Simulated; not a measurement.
# Ni2ZnSnS4, r2SCAN: a self-consistent calculation at fixed positions

Program: an electronic-structure code (development build), plane waves with its own PAW datasets. The cell is a known structure type with other elements put in, then strained and with its atoms displaced. It was generated, and needn't be a real material.

## Input

Lengths are in Å, energies in eV and positions fractional. Keys for the starting density, mixing and convergence are left out.

```yaml
crystal:
  lattice:
    - [-0.033345, 5.400812, 0.024694]
    - [5.452846, -0.033345, 0.024594]
    - [2.685199, 2.659082, -5.558107]
  atoms:
    - { symbol: Ni, position: [0.995784, 0.989089, 0.97713], spin: 2.0 }
    - { symbol: Ni, position: [0.722049, 0.256357, 0.509699], spin: 2.0 }
    - { symbol: Zn, position: [0.26304, 0.755544, 0.489973] }
    - { symbol: Sn, position: [0.48225, 0.494363, 0.998264] }
    - { symbol: S, position: [0.42636, 0.897783, 0.721093] }
    - { symbol: S, position: [0.143939, 0.10716, 0.264096] }
    - { symbol: S, position: [0.843025, 0.35132, 0.741239] }
    - { symbol: S, position: [0.636098, 0.62368, 0.257326] }
kpoints:
  mp_grid: { grid: [4, 4, 3], shift: [0.5, 0.0, 0.5] }
magnetization:
  spin_polarized: true
scf:
  occupations: { method: fermi_dirac, width: 0.0243 }
hamiltonian:
  pseudopotentials: { kind: paw }
  xc: r2scan
basis:
  ecutwfc: 500
```

## Result

- Free energy: -24680.8498 eV per cell, -3085.1062 eV per atom (its zero depends on the PAW datasets)
- Energy extrapolated to zero smearing: -24680.8486 eV per cell
- Valence electrons: 86
- k-points at the start of the run: 24
- Spin: collinear
- Total spin moment of the cell: about 2.0 μB

Electrons near each atom are the smooth valence density's integral over a sphere (radii in Å: Ni 1.38, Zn 1.40, Sn 1.40, S 1.32). The spheres may overlap, only waves up to 11 Å⁻¹ are summed, and the values aren't ionic charges. The spin moments are the program's own, from other spheres that don't overlap.

| Atom | Electrons | Spin moment, μB |
|---|---|---|
| Ni 1 | 17.28 | 1.03 |
| Ni 2 | 17.94 | 0.75 |
| Zn 3 | 11.36 | 0.00 |
| Sn 4 | 12.41 | -0.01 |
| S 5 | 5.59 | 0.02 |
| S 6 | 5.48 | 0.02 |
| S 7 | 5.51 | 0.05 |
| S 8 | 5.46 | 0.04 |

Long-wave Fourier components of the smooth valence density, as its integral over the cell times exp(-iG·r), in electrons:

| h k l | d, Å | Re | Im |
|---|---|---|---|
| 0 0 1 | 5.582 | -0.96 | 2.75 |
| 0 1 0 | 4.917 | 6.02 | -5.65 |
| 0 1 1 | 4.882 | 7.28 | 8.95 |
| 1 0 0 | 4.879 | -0.18 | 6.40 |
| 1 0 1 | 4.844 | 5.52 | -5.26 |
| 1 -1 0 | 3.861 | 0.48 | -3.35 |
| 1 1 1 | 3.813 | -0.74 | 5.64 |
| 1 -1 -1 | 3.175 | 45.6 | 12.2 |
| 1 -1 1 | 3.175 | 43.7 | -6.94 |
| 1 1 0 | 3.168 | 44.1 | -7.60 |
| 1 1 2 | 3.130 | 43.6 | 17.8 |
| 0 1 -1 | 3.087 | 3.26 | 3.65 |
| 1 0 -1 | 3.078 | 11.5 | -6.34 |
| 0 1 2 | 3.061 | 1.48 | -0.82 |

This state isn't known to be the ground state.
